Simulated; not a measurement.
# Ru2Na2O4, r2SCAN: a self-consistent calculation at fixed positions

Program: an electronic-structure code (development build), plane waves with its own PAW datasets. The cell is strained, with displaced atoms. It was generated, and needn't be a real material.

## Input

Lengths are in Å, energies in eV and positions fractional. Keys for the starting density, mixing and convergence are left out.

```yaml
crystal:
  lattice:
    - [4.378359, 2.596932, 0.041752]
    - [-1.407301, 2.506603, -0.118478]
    - [0.119844, -1.851051, 5.501175]
  atoms:
    - { symbol: Ru, position: [0.287479, 0.757581, 0.516799] }
    - { symbol: Ru, position: [0.729448, 0.282196, 0.472033] }
    - { symbol: Na, position: [0.991771, 0.981449, 0.986579] }
    - { symbol: Na, position: [0.481525, 0.576192, 0.964189] }
    - { symbol: O, position: [0.107066, 0.376323, 0.726289] }
    - { symbol: O, position: [0.584829, 0.86684, 0.699307] }
    - { symbol: O, position: [0.387282, 0.105177, 0.283949] }
    - { symbol: O, position: [0.902302, 0.674834, 0.323604] }
kpoints:
  mp_grid: { grid: [4, 7, 4], shift: [0.5, 0.0, 0.0] }
magnetization:
  spin_polarized: false
scf:
  occupations: { method: fermi_dirac }
  lower_state_search: "off"
hamiltonian:
  pseudopotentials: { kind: paw }
  xc: r2scan
basis:
  ecutwfc: 500
```

## Result

- Free energy: -17029.7378 eV per cell, -2128.7172 eV per atom (its zero depends on the PAW datasets)
- Energy extrapolated to zero smearing: -17029.6675 eV per cell
- Valence electrons: 74
- k-points at the start of the run: 56
- Spin: not polarised

Electrons near each atom are the smooth valence density's integral over a sphere (radii in Å: Ru 1.40, Na 1.40, O 0.95). The spheres may overlap, only waves up to 11 Å⁻¹ are summed, and the values aren't ionic charges.

| Atom | Electrons |
|---|---|
| Ru 1 | 16.32 |
| Ru 2 | 16.07 |
| Na 3 | 8.67 |
| Na 4 | 8.86 |
| O 5 | 5.76 |
| O 6 | 6.04 |
| O 7 | 5.84 |
| O 8 | 5.84 |

Long-wave Fourier components of the smooth valence density, as the integral over the cell of the density times exp(-iG·r), in electrons:

| h k l | d, Å | Re | Im |
|---|---|---|---|
| 0 0 1 | 5.435 | -17.1 | 1.92 |
| 1 0 0 | 5.041 | -4.75 | -1.33 |
| 1 0 -1 | 3.978 | 0.67 | -0.38 |
| 1 0 1 | 3.467 | 7.05 | -2.60 |
| 0 1 -1 | 2.829 | 4.35 | 4.03 |
| 0 1 0 | 2.718 | 0.51 | 5.17 |
| 0 0 2 | 2.717 | 14.9 | 6.42 |
| 1 0 -2 | 2.542 | 2.72 | 0.26 |
| 2 0 0 | 2.521 | 1.81 | 3.89 |
| 1 1 -1 | 2.519 | -3.27 | 0.65 |
| 1 -1 1 | 2.419 | 10.1 | 5.90 |
| 2 0 -1 | 2.417 | 11.8 | -3.66 |
| 1 -1 0 | 2.416 | -5.32 | 2.00 |
| 1 1 0 | 2.370 | 11.9 | -3.71 |

This state isn't known to be the ground state.
